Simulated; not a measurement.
# Pb4Se2O10, PBE: a self-consistent calculation at fixed positions

Program: an electronic-structure code (development build), plane waves with its own PAW datasets. The cell is a slab in vacuum. It was generated, and needn't be a real material.

## Input

Lengths are in Å, energies in eV and positions fractional. Keys for the starting density, mixing and convergence are left out.

```yaml
crystal:
  lattice:
    - [5.436382, 0.0, 0.0]
    - [-2.51757, -6.256692, 0.0]
    - [0.0, 0.0, 22.33983624]
  atoms:
    - { symbol: Pb, position: [0.512725, 0.81053, 0.51925022] }
    - { symbol: Pb, position: [0.679215, 0.13809, 0.38307161] }
    - { symbol: Pb, position: [0.19515, 0.168012, 0.51678262] }
    - { symbol: Pb, position: [0.373616, 0.475032, 0.38048623] }
    - { symbol: Se, position: [0.858967, 0.502364, 0.51923861] }
    - { symbol: Se, position: [0.027477, 0.809143, 0.38530697] }
    - { symbol: O, position: [0.910998, 0.770995, 0.55507487] }
    - { symbol: O, position: [0.238767, 0.06664, 0.422652] }
    - { symbol: O, position: [0.886499, 0.278485, 0.48432055] }
    - { symbol: O, position: [0.413494, 0.927736, 0.61951377] }
    - { symbol: O, position: [0.045202, 0.637734, 0.45224998] }
    - { symbol: O, position: [0.632726, 0.320288, 0.58255942] }
    - { symbol: O, position: [0.744032, 0.835885, 0.41678283] }
    - { symbol: O, position: [0.170603, 0.528047, 0.55485009] }
    - { symbol: O, position: [0.95, 0.140064, 0.61796437] }
    - { symbol: O, position: [0.554402, 0.456968, 0.48350437] }
kpoints:
  mp_grid: { grid: [4, 3, 1], shift: [0.5, 0.5, 0.0] }
magnetization:
  spin_polarized: false
scf:
  occupations: { method: gaussian, width: 0.0766 }
  lower_state_search: "off"
hamiltonian:
  pseudopotentials: { kind: paw }
  xc: pbe
efield:
  axis: 3
  dipole_correction: true
  amplitude: 0.29
basis:
  ecutwfc: 420
```

## Result

- Free energy: -64211.9853 eV per cell, -4013.2491 eV per atom (its zero depends on the PAW datasets)
- Energy extrapolated to zero smearing: -64211.9530 eV per cell
- Valence electrons: 148
- k-points at the start of the run: 6
- Spin: not polarised

Electrons near each atom are the smooth valence density's integral over a sphere (radii in Å: Pb 1.40, Se 1.40, O 0.95). The spheres may overlap, only waves up to 11 Å⁻¹ are summed, and the values aren't ionic charges.

| Atom | Electrons |
|---|---|
| Pb 1 | 11.88 |
| Pb 2 | 11.88 |
| Pb 3 | 11.93 |
| Pb 4 | 11.84 |
| Se 5 | 17.07 |
| Se 6 | 15.73 |
| O 7 | 5.51 |
| O 8 | 5.63 |
| O 9 | 5.75 |
| O 10 | 5.13 |
| O 11 | 5.70 |
| O 12 | 5.35 |
| O 13 | 5.70 |
| O 14 | 5.62 |
| O 15 | 5.10 |
| O 16 | 5.74 |

Long-wave Fourier components of the smooth valence density, as its integral over the cell times exp(-iG·r), in electrons:

| h k l | d, Å | Re | Im |
|---|---|---|---|
| 0 0 1 | 22.340 | -128 | -17.6 |
| 0 0 2 | 11.170 | 80.3 | 23.3 |
| 0 0 3 | 7.447 | -27.4 | -13.2 |
| 0 1 0 | 6.257 | -3.62 | 2.85 |
| 0 1 1 | 6.025 | 10.8 | -2.78 |
| 0 1 -1 | 6.025 | 1.42 | -2.28 |
| 0 0 4 | 5.585 | -7.31 | -6.69 |
| 0 1 2 | 5.459 | -19.5 | 3.68 |
| 0 1 -2 | 5.459 | -5.01 | -0.76 |
| 1 0 0 | 5.043 | 11.0 | 5.75 |
| 1 -1 0 | 4.927 | -2.67 | -11.2 |
| 1 0 1 | 4.920 | -11.4 | -6.64 |
| 1 0 -1 | 4.920 | -9.77 | -4.66 |
| 1 -1 1 | 4.811 | -2.05 | 4.11 |

This state isn't known to be the ground state.
